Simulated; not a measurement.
# LaHg, PBE: a self-consistent calculation at fixed positions

Program: an electronic-structure code (development build), plane waves with its own PAW datasets. The cell is a known structure type with other elements put in, then strained and with its atoms displaced. It was generated, and needn't be a real material.

## Input

Lengths are in Å, energies in eV and positions fractional. Keys for the starting density, mixing and convergence are left out.

```yaml
crystal:
  lattice:
    - [3.809837, 0.006327, -0.005417]
    - [0.006327, 3.806617, -0.008305]
    - [-0.005417, -0.008305, 3.803298]
  atoms:
    - { symbol: La, position: [0.013929, 0.00949, 0.99229] }
    - { symbol: Hg, position: [0.496031, 0.497511, 0.504859] }
kpoints:
  mp_grid: { grid: [5, 5, 5], shift: [0.0, 0.5, 0.0] }
magnetization:
  spin_polarized: false
scf:
  occupations: { method: fermi_dirac }
  lower_state_search: "off"
hamiltonian:
  pseudopotentials: { kind: paw }
  xc: pbe
basis:
  ecutwfc: 420
```

## Result

- Free energy: -20064.5226 eV per cell, -10032.2613 eV per atom (its zero depends on the PAW datasets)
- Energy extrapolated to zero smearing: -20064.4858 eV per cell
- Valence electrons: 31
- k-points at the start of the run: 63
- Spin: not polarised

Electrons near each atom are the smooth valence density's integral over a sphere (radii in Å: La 1.40, Hg 1.40). The spheres may overlap, only waves up to 11 Å⁻¹ are summed, and the values aren't ionic charges.

| Atom | Electrons |
|---|---|
| La 1 | 8.24 |
| Hg 2 | 18.69 |

Long-wave Fourier components of the smooth valence density, as its integral over the cell times exp(-iG·r), in electrons:

| h k l | d, Å | Re | Im |
|---|---|---|---|
| 1 0 0 | 3.810 | -9.20 | -0.87 |
| 0 1 0 | 3.807 | -9.19 | -0.57 |
| 0 0 1 | 3.803 | -9.18 | 0.73 |
| 1 1 0 | 2.697 | 14.5 | -0.01 |
| 0 1 -1 | 2.696 | 14.5 | 0.17 |
| 1 0 -1 | 2.695 | 14.5 | 0.19 |
| 1 -1 0 | 2.688 | 14.5 | 0.02 |
| 1 0 1 | 2.688 | 14.5 | -0.19 |
| 0 1 1 | 2.685 | 14.5 | -0.20 |
| 1 1 -1 | 2.205 | -6.84 | -1.03 |
| 1 -1 1 | 2.196 | -6.80 | 0.23 |
| 1 1 1 | 2.195 | -6.81 | -0.29 |
| 1 -1 -1 | 2.194 | -6.80 | -0.51 |
| 2 0 0 | 1.905 | 8.24 | 0.16 |

This state isn't known to be the ground state.
